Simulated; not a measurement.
# Cs3BrCl5Sc, revPBE: a self-consistent calculation at fixed positions

Program: an electronic-structure code (development build), plane waves with its own PAW datasets. The cell is a crystal's, with a point defect. It was generated, and needn't be a real material.

## Input

Lengths are in Å, energies in eV and positions fractional. Keys for the starting density, mixing and convergence are left out.

```yaml
crystal:
  lattice:
    - [0.016141, 5.748954, 5.770254]
    - [5.654941, 0.014662, 5.771732]
    - [5.648076, 5.743566, 0.021528]
  atoms:
    - { symbol: Cs, position: [0.204465, 0.27931, 0.228202] }
    - { symbol: Cs, position: [0.753521, 0.73742, 0.760564] }
    - { symbol: Cs, position: [0.491571, 0.495484, 0.486316] }
    - { symbol: Br, position: [0.228993, 0.753613, 0.713138] }
    - { symbol: Cl, position: [0.724862, 0.224153, 0.76401] }
    - { symbol: Cl, position: [0.736832, 0.23643, 0.225446] }
    - { symbol: Cl, position: [0.23252, 0.743107, 0.284877] }
    - { symbol: Cl, position: [0.779811, 0.732549, 0.239338] }
    - { symbol: Cl, position: [0.273083, 0.224808, 0.73158] }
    - { symbol: Sc, position: [0.003256, 0.997379, 0.9914] }
kpoints:
  mp_grid: { grid: [3, 3, 3], shift: [0.5, 0.5, 0.0] }
magnetization:
  spin_polarized: false
scf:
  occupations: { method: fermi_dirac }
  lower_state_search: "off"
hamiltonian:
  pseudopotentials: { kind: paw }
  xc: revpbe
total_charge: 2
basis:
  ecutwfc: 420
```

## Result

- Free energy: -27389.8080 eV per cell, -2738.9808 eV per atom (its zero depends on the PAW datasets)
- Energy extrapolated to zero smearing: -27389.6070 eV per cell
- Valence electrons: 78
- k-points at the start of the run: 14
- Spin: not polarised

Electrons near each atom are the smooth valence density's integral over a sphere (radii in Å: Cs 1.40, Br 1.40, Cl 1.28, Sc 1.40). The spheres may overlap, only waves up to 11 Å⁻¹ are summed, and the values aren't ionic charges.

| Atom | Electrons |
|---|---|
| Cs 1 | 6.66 |
| Cs 2 | 6.66 |
| Cs 3 | 6.75 |
| Br 4 | 5.96 |
| Cl 5 | 6.05 |
| Cl 6 | 6.10 |
| Cl 7 | 6.10 |
| Cl 8 | 6.08 |
| Cl 9 | 6.10 |
| Sc 10 | 8.95 |

Long-wave Fourier components of the smooth valence density, as its integral over the cell times exp(-iG·r), in electrons:

| h k l | d, Å | Re | Im |
|---|---|---|---|
| 1 1 1 | 6.617 | -0.28 | -1.29 |
| 0 1 0 | 6.595 | 2.19 | -0.14 |
| 1 0 0 | 6.592 | 4.61 | 0.00 |
| 0 0 1 | 6.585 | 2.20 | -0.33 |
| 1 1 0 | 5.760 | 13.2 | 4.20 |
| 1 0 1 | 5.739 | 13.7 | 1.83 |
| 0 1 1 | 5.643 | 14.2 | 1.03 |
| 2 1 1 | 4.073 | 10.3 | 6.38 |
| 0 1 -1 | 4.059 | 11.3 | -5.66 |
| 1 2 1 | 4.039 | 12.8 | -1.38 |
| 1 1 2 | 4.027 | 13.3 | 0.90 |
| 1 0 -1 | 4.023 | 12.3 | 6.17 |
| 1 -1 0 | 4.021 | 11.5 | -2.26 |
| 2 2 1 | 3.474 | 1.74 | -1.49 |

This state isn't known to be the ground state.
